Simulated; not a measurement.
# Tb2Cl4, a composed functional: a self-consistent calculation at fixed positions

Program: an electronic-structure code (development build), plane waves with its own PAW datasets. The cell is a known structure type with other elements put in, at an estimated volume. It was generated, and needn't be a real material.

## Input

Lengths are in Å, energies in eV and positions fractional. Keys for the starting density, mixing and convergence are left out.

```yaml
crystal:
  lattice:
    - [0.0, 4.7822549, 4.7822549]
    - [4.7822549, 0.0, 4.7822549]
    - [4.7822549, 4.7822549, 0.0]
  atoms:
    - { symbol: Tb, position: [0.125, 0.125, 0.125], spin: 6.0 }
    - { symbol: Tb, position: [0.875, 0.875, 0.875], spin: -6.0 }
    - { symbol: Cl, position: [0.5, 0.5, 0.5] }
    - { symbol: Cl, position: [0.0, 0.5, 0.5] }
    - { symbol: Cl, position: [0.5, 0.5, 0.0] }
    - { symbol: Cl, position: [0.5, 0.0, 0.5] }
kpoints:
  mp_grid: { grid: [3, 3, 3], shift: [0, 0, 0] }
magnetization:
  spin_polarized: true
scf:
  occupations: { method: fermi_dirac }
hamiltonian:
  pseudopotentials: { kind: paw }
  xc:
    exchange: pbe
    correlation: pbe
    exx: { coeff: 0.458, omega: 0.118 }
basis:
  ecutwfc: 420
```

## Result

- Free energy: -24217.6712 eV per cell, -4036.2785 eV per atom (its zero depends on the PAW datasets)
- Energy extrapolated to zero smearing: -24217.6709 eV per cell
- Valence electrons: 66
- k-points at the start of the run: 4
- Spin: collinear
- Total spin moment of the cell: about 0.0 μB

Electrons near each atom are the smooth valence density's integral over a sphere (radii in Å: Tb 1.40, Cl 1.28). The spheres may overlap, only waves up to 11 Å⁻¹ are summed, and the values aren't ionic charges. The spin moments are the program's own, from other spheres that don't overlap.

| Atom | Electrons | Spin moment, μB |
|---|---|---|
| Tb 1 | 16.64 | 5.03 |
| Tb 2 | 16.64 | -5.03 |
| Cl 3 | 6.15 | 0.00 |
| Cl 4 | 6.15 | 0.00 |
| Cl 5 | 6.15 | 0.00 |
| Cl 6 | 6.15 | 0.00 |

Long-wave Fourier components of the smooth valence density, as its integral over the cell times exp(-iG·r), in electrons:

| h k l | d, Å | Re | Im |
|---|---|---|---|
| 0 0 1 | 5.522 | 9.87 | 0.00 |
| 0 1 0 | 5.522 | 9.87 | 0.00 |
| 1 0 0 | 5.522 | 9.87 | 0.00 |
| 1 1 1 | 5.522 | -9.87 | 0.00 |
| 0 1 -1 | 3.382 | 25.4 | 0.00 |
| 1 0 -1 | 3.382 | 25.5 | 0.00 |
| 1 1 2 | 3.382 | -25.4 | 0.00 |
| 1 2 1 | 3.382 | -25.4 | 0.00 |
| 1 -1 0 | 3.382 | 25.5 | 0.00 |
| 2 1 1 | 3.382 | -25.5 | 0.00 |
| 0 1 2 | 2.884 | -23.0 | 0.00 |
| 0 2 1 | 2.884 | -23.0 | 0.00 |
| 1 0 2 | 2.884 | -23.0 | 0.00 |
| 1 1 -1 | 2.884 | 23.0 | 0.00 |

This state isn't known to be the ground state. An open f shell has many self-consistent states, and a run often ends in a higher one.
